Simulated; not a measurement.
# Cu4Sc4O8, PBE +U: a self-consistent calculation at fixed positions

Program: an electronic-structure code (development build), plane waves with its own PAW datasets. The cell matches entry 4000168 of the Crystallography Open Database, at 0.990 times its volume per atom.

## Input

Lengths are in Å, energies in eV and positions fractional. Keys for the starting density, mixing and convergence are left out.

```yaml
crystal:
  lattice:
    - [6.47205302, 0.0, 0.0]
    - [-1.61801325, 2.80248347, 0.0]
    - [0.0, 0.0, 11.39664916]
  atoms:
    - { symbol: Cu, position: [0.16665, 0.6667, 0.25] }
    - { symbol: Cu, position: [0.66665, 0.6667, 0.25] }
    - { symbol: Cu, position: [0.3333, 0.3333, 0.75] }
    - { symbol: Cu, position: [0.8333, 0.3333, 0.75] }
    - { symbol: Sc, position: [0.0, 0.0, 0.0] }
    - { symbol: Sc, position: [0.5, 0.0, 0.0] }
    - { symbol: Sc, position: [0.0, 0.0, 0.5] }
    - { symbol: Sc, position: [0.5, 0.0, 0.5] }
    - { symbol: O, position: [0.16665, 0.6667, 0.09] }
    - { symbol: O, position: [0.66665, 0.6667, 0.09] }
    - { symbol: O, position: [0.3333, 0.3333, 0.59] }
    - { symbol: O, position: [0.8333, 0.3333, 0.59] }
    - { symbol: O, position: [0.16665, 0.6667, 0.41] }
    - { symbol: O, position: [0.66665, 0.6667, 0.41] }
    - { symbol: O, position: [0.33335, 0.3334, 0.91] }
    - { symbol: O, position: [0.83335, 0.3334, 0.91] }
kpoints:
  mp_grid: { grid: [3, 6, 2], shift: [0.5, 0.0, 0.0] }
magnetization:
  spin_polarized: true
scf:
  occupations: { method: fermi_dirac, width: 0.0364 }
hamiltonian:
  pseudopotentials: { kind: paw }
  xc: pbe
  hubbard:
    projectors: all-electron-ortho-atomic
    sites: [{ species: Cu, l: d, u_eff: 6.73 }]
basis:
  ecutwfc: 420
```

## Result

- Free energy: -39598.0762 eV per cell, -2474.8798 eV per atom (its zero depends on the PAW datasets)
- Energy extrapolated to zero smearing: -39598.0762 eV per cell
- Valence electrons: 168
- k-points at the start of the run: 20
- Spin: collinear, with every site's spin moment under 0.01 μB

Electrons near each atom are the smooth valence density's integral over a sphere (radii in Å: Cu 1.40, Sc 1.40, O 0.95). The spheres may overlap, only waves up to 11 Å⁻¹ are summed, and the values aren't ionic charges.

| Atom | Electrons |
|---|---|
| Cu 1 | 19.08 |
| Cu 2 | 19.08 |
| Cu 3 | 19.08 |
| Cu 4 | 19.08 |
| Sc 5 | 9.90 |
| Sc 6 | 9.90 |
| Sc 7 | 9.90 |
| Sc 8 | 9.90 |
| O 9 | 5.77 |
| O 10 | 5.77 |
| O 11 | 5.77 |
| O 12 | 5.77 |
| O 13 | 5.77 |
| O 14 | 5.77 |
| O 15 | 5.77 |
| O 16 | 5.77 |

Long-wave Fourier components of the smooth valence density, as its integral over the cell times exp(-iG·r), in electrons:

| h k l | d, Å | Re | Im |
|---|---|---|---|
| 0 0 2 | 5.698 | -14.6 | 0.00 |
| 0 0 4 | 2.849 | 59.2 | 0.00 |
| 0 1 0 | 2.803 | -21.8 | 0.00 |
| 2 0 0 | 2.803 | -21.9 | -0.01 |
| 2 -1 0 | 2.803 | -21.9 | -0.01 |
| 0 1 1 | 2.721 | 63.8 | 0.00 |
| 0 1 -1 | 2.721 | -63.8 | 0.00 |
| 2 0 1 | 2.721 | -63.8 | -0.02 |
| 2 0 -1 | 2.721 | 63.8 | 0.02 |
| 2 -1 1 | 2.721 | 63.8 | 0.02 |
| 2 -1 -1 | 2.721 | -63.8 | -0.02 |
| 0 1 2 | 2.515 | 41.3 | 0.00 |
| 0 1 -2 | 2.515 | 41.3 | 0.00 |
| 2 0 2 | 2.515 | 41.3 | 0.01 |

This state isn't known to be the ground state.
